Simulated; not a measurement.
# Pb4Ag4Br4O4, PBE: a self-consistent calculation at fixed positions

Program: an electronic-structure code (development build), plane waves with its own PAW datasets. The cell is disordered. It was generated, and needn't be a real material.

## Input

Lengths are in Å, energies in eV and positions fractional. Keys for the starting density, mixing and convergence are left out.

```yaml
crystal:
  lattice:
    - [8.115979, -0.488853, 0.008226]
    - [-0.898748, 6.464487, 1.691813]
    - [-0.353148, -0.330771, 6.722695]
  atoms:
    - { symbol: Pb, position: [0.283288, 0.214355, 0.729004] }
    - { symbol: Pb, position: [0.39235, 0.282459, 0.213194] }
    - { symbol: Pb, position: [0.647953, 0.188444, 0.705768] }
    - { symbol: Pb, position: [0.081243, 0.816465, 0.626628] }
    - { symbol: Ag, position: [0.906856, 0.234091, 0.339087] }
    - { symbol: Ag, position: [0.698956, 0.572389, 0.363863] }
    - { symbol: Ag, position: [0.085681, 0.948861, 0.143434] }
    - { symbol: Ag, position: [0.247932, 0.589255, 0.382667] }
    - { symbol: Br, position: [0.103764, 0.403443, 0.969997] }
    - { symbol: Br, position: [0.545035, 0.736151, 0.688537] }
    - { symbol: Br, position: [0.537882, 0.923305, 0.26171] }
    - { symbol: Br, position: [0.857782, 0.625753, 0.974663] }
    - { symbol: O, position: [0.812648, 0.075133, 0.028009] }
    - { symbol: O, position: [0.952084, 0.389838, 0.656984] }
    - { symbol: O, position: [0.825077, 0.922974, 0.72576] }
    - { symbol: O, position: [0.304926, 0.836182, 0.92683] }
kpoints:
  mp_grid: { grid: [3, 3, 3], shift: [0.0, 0.5, 0.5] }
magnetization:
  spin_polarized: false
scf:
  occupations: { method: fermi_dirac }
  lower_state_search: "off"
hamiltonian:
  pseudopotentials: { kind: paw }
  xc: pbe
basis:
  ecutwfc: 420
```

## Result

- Free energy: -91376.3672 eV per cell, -5711.0229 eV per atom (its zero depends on the PAW datasets)
- Energy extrapolated to zero smearing: -91376.1970 eV per cell
- Valence electrons: 184
- k-points at the start of the run: 14
- Spin: not polarised

Electrons near each atom are the smooth valence density's integral over a sphere (radii in Å: Pb 1.40, Ag 1.40, Br 1.40, O 0.95). The spheres may overlap, only waves up to 11 Å⁻¹ are summed, and the values aren't ionic charges.

| Atom | Electrons |
|---|---|
| Pb 1 | 11.94 |
| Pb 2 | 11.92 |
| Pb 3 | 11.83 |
| Pb 4 | 11.85 |
| Ag 5 | 17.79 |
| Ag 6 | 17.84 |
| Ag 7 | 17.84 |
| Ag 8 | 17.86 |
| Br 9 | 6.03 |
| Br 10 | 5.96 |
| Br 11 | 5.99 |
| Br 12 | 6.00 |
| O 13 | 5.33 |
| O 14 | 5.37 |
| O 15 | 5.38 |
| O 16 | 5.33 |

Long-wave Fourier components of the smooth valence density, as its integral over the cell times exp(-iG·r), in electrons:

| h k l | d, Å | Re | Im |
|---|---|---|---|
| 1 0 0 | 7.982 | 21.0 | -5.32 |
| 0 0 1 | 6.589 | -17.4 | -19.0 |
| 0 1 0 | 6.478 | 2.04 | -7.70 |
| 1 -1 0 | 5.557 | 2.92 | -3.39 |
| 0 1 1 | 5.181 | 24.4 | 11.2 |
| 1 0 -1 | 5.103 | 6.68 | -2.97 |
| 1 0 1 | 5.060 | 2.63 | -12.7 |
| 1 -1 -1 | 4.689 | 2.90 | 0.49 |
| 1 1 0 | 4.629 | 19.5 | 0.16 |
| 0 1 -1 | 4.208 | 24.2 | -14.9 |
| 1 1 1 | 4.068 | -20.9 | -15.1 |
| 2 0 0 | 3.991 | -17.1 | -2.79 |
| 1 -1 1 | 3.912 | 13.8 | -18.7 |
| 2 -1 0 | 3.718 | -9.32 | 0.59 |

This state isn't known to be the ground state.
